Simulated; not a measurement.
# TeNa2, a composed functional: a self-consistent calculation at fixed positions

Program: an electronic-structure code (development build), plane waves with its own PAW datasets. The cell is strained, with displaced atoms. It was generated, and needn't be a real material.

## Input

Lengths are in Å, energies in eV and positions fractional. Keys for the starting density, mixing and convergence are left out.

```yaml
crystal:
  lattice:
    - [0.00023, 3.740523, 3.739781]
    - [3.740769, 0.000227, 3.739784]
    - [3.740677, 3.740435, 0.000318]
  atoms:
    - { symbol: Te, position: [0.027996, 0.943204, 0.995502] }
    - { symbol: Na, position: [0.261855, 0.248102, 0.275903] }
    - { symbol: Na, position: [0.73509, 0.778322, 0.736586] }
kpoints:
  mp_grid: { grid: [4, 4, 4], shift: [0.0, 0.0, 0.0] }
magnetization:
  spin_polarized: false
scf:
  occupations: { method: fermi_dirac }
  lower_state_search: "off"
hamiltonian:
  pseudopotentials: { kind: paw }
  xc: { exchange: r2scan, correlation: pbe }
basis:
  ecutwfc: 500
```

## Result

- Free energy: -9975.0519 eV per cell, -3325.0173 eV per atom (its zero depends on the PAW datasets)
- Energy extrapolated to zero smearing: -9975.0519 eV per cell
- Valence electrons: 34
- k-points at the start of the run: 36
- Spin: not polarised

Electrons near each atom are the smooth valence density's integral over a sphere (radii in Å: Te 1.40, Na 1.40). The spheres may overlap, only waves up to 11 Å⁻¹ are summed, and the values aren't ionic charges.

| Atom | Electrons |
|---|---|
| Te 1 | 14.17 |
| Na 2 | 8.20 |
| Na 3 | 8.20 |

Long-wave Fourier components of the smooth valence density, as its integral over the cell times exp(-iG·r), in electrons:

| h k l | d, Å | Re | Im |
|---|---|---|---|
| 1 1 1 | 4.319 | 13.7 | 2.38 |
| 0 1 0 | 4.319 | 12.9 | 4.19 |
| 1 0 0 | 4.319 | 10.8 | -2.17 |
| 0 0 1 | 4.319 | 10.4 | 0.42 |
| 0 1 1 | 3.741 | -3.84 | 5.97 |
| 1 0 1 | 3.740 | -2.94 | -1.24 |
| 1 1 0 | 3.740 | -3.28 | 3.07 |
| 1 1 2 | 2.645 | 20.1 | 0.07 |
| 1 -1 0 | 2.645 | 19.5 | -3.02 |
| 1 2 1 | 2.645 | 19.3 | 1.95 |
| 2 1 1 | 2.645 | 20.5 | -1.01 |
| 1 0 -1 | 2.644 | 20.6 | -1.05 |
| 0 1 -1 | 2.644 | 20.1 | 2.10 |
| 1 2 2 | 2.256 | 4.06 | 4.24 |

This state isn't known to be the ground state.
